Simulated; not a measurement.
# Ge2Gd2Tl2, HSE06: a self-consistent calculation at fixed positions

Program: an electronic-structure code (development build), plane waves with its own PAW datasets. The cell is a known structure type with other elements put in, at an estimated volume. It was generated, and needn't be a real material.

## Input

Lengths are in Å, energies in eV and positions fractional. Keys for the starting density, mixing and convergence are left out.

```yaml
crystal:
  lattice:
    - [0.0, 4.412293, 0.0]
    - [4.412293, 0.0, 0.0]
    - [2.206147, 2.206147, -8.354158]
  atoms:
    - { symbol: Ge, position: [0.122, 0.122, 0.756] }
    - { symbol: Ge, position: [0.878, 0.878, 0.244] }
    - { symbol: Gd, position: [0.327, 0.327, 0.346], spin: 7.0 }
    - { symbol: Gd, position: [0.673, 0.673, 0.654], spin: 7.0 }
    - { symbol: Tl, position: [0.5, 0.0, 0.0] }
    - { symbol: Tl, position: [0.0, 0.5, 0.0] }
kpoints:
  mp_grid: { grid: [3, 3, 1], shift: [0, 0, 0] }
magnetization:
  spin_polarized: true
scf:
  occupations: { method: fermi_dirac }
hamiltonian:
  pseudopotentials: { kind: paw }
  xc: hse06
basis:
  ecutwfc: 420
```

## Result

The hybrid ran on the mesh above. Its free energy and density were then corrected to a 4×4×2 mesh, by adding the change that a PBE run showed between the two meshes.

- Free energy: -50158.2236 eV per cell, -8359.7039 eV per atom (its zero depends on the PAW datasets)
- Valence electrons: 90
- k-points at the start of the run: 4
- Spin: collinear
- Total spin moment of the cell: about 14.4 μB

Electrons near each atom are the smooth valence density's integral over a sphere (radii in Å: Ge 1.40, Gd 1.40, Tl 1.40). The spheres may overlap, only waves up to 11 Å⁻¹ are summed, and the values aren't ionic charges. The spin moments are the program's own, from other spheres that don't overlap.

| Atom | Electrons | Spin moment, μB |
|---|---|---|
| Ge 1 | 12.79 | -0.06 |
| Ge 2 | 12.79 | -0.06 |
| Gd 3 | 15.53 | 7.17 |
| Gd 4 | 15.53 | 7.17 |
| Tl 5 | 11.36 | -0.01 |
| Tl 6 | 11.36 | -0.01 |

Long-wave Fourier components of the smooth valence density, as its integral over the cell times exp(-iG·r), in electrons:

| h k l | d, Å | Re | Im |
|---|---|---|---|
| 0 0 1 | 8.354 | 6.00 | 0.00 |
| 0 1 0 | 4.266 | 4.29 | 0.00 |
| 1 0 0 | 4.266 | 4.29 | 0.00 |
| 0 1 1 | 4.266 | 4.30 | 0.00 |
| 1 0 1 | 4.266 | 4.30 | 0.00 |
| 0 0 2 | 4.177 | -13.6 | 0.00 |
| 0 1 2 | 3.458 | 8.86 | 0.00 |
| 0 1 -1 | 3.458 | 8.85 | 0.00 |
| 1 0 2 | 3.458 | 8.86 | 0.00 |
| 1 0 -1 | 3.458 | 8.85 | 0.00 |
| 1 -1 0 | 3.120 | 26.5 | 0.00 |
| 1 1 1 | 3.120 | 26.5 | 0.00 |
| 1 1 0 | 2.923 | -24.1 | 0.00 |
| 1 -1 1 | 2.923 | -24.1 | 0.00 |

This state isn't known to be the ground state.
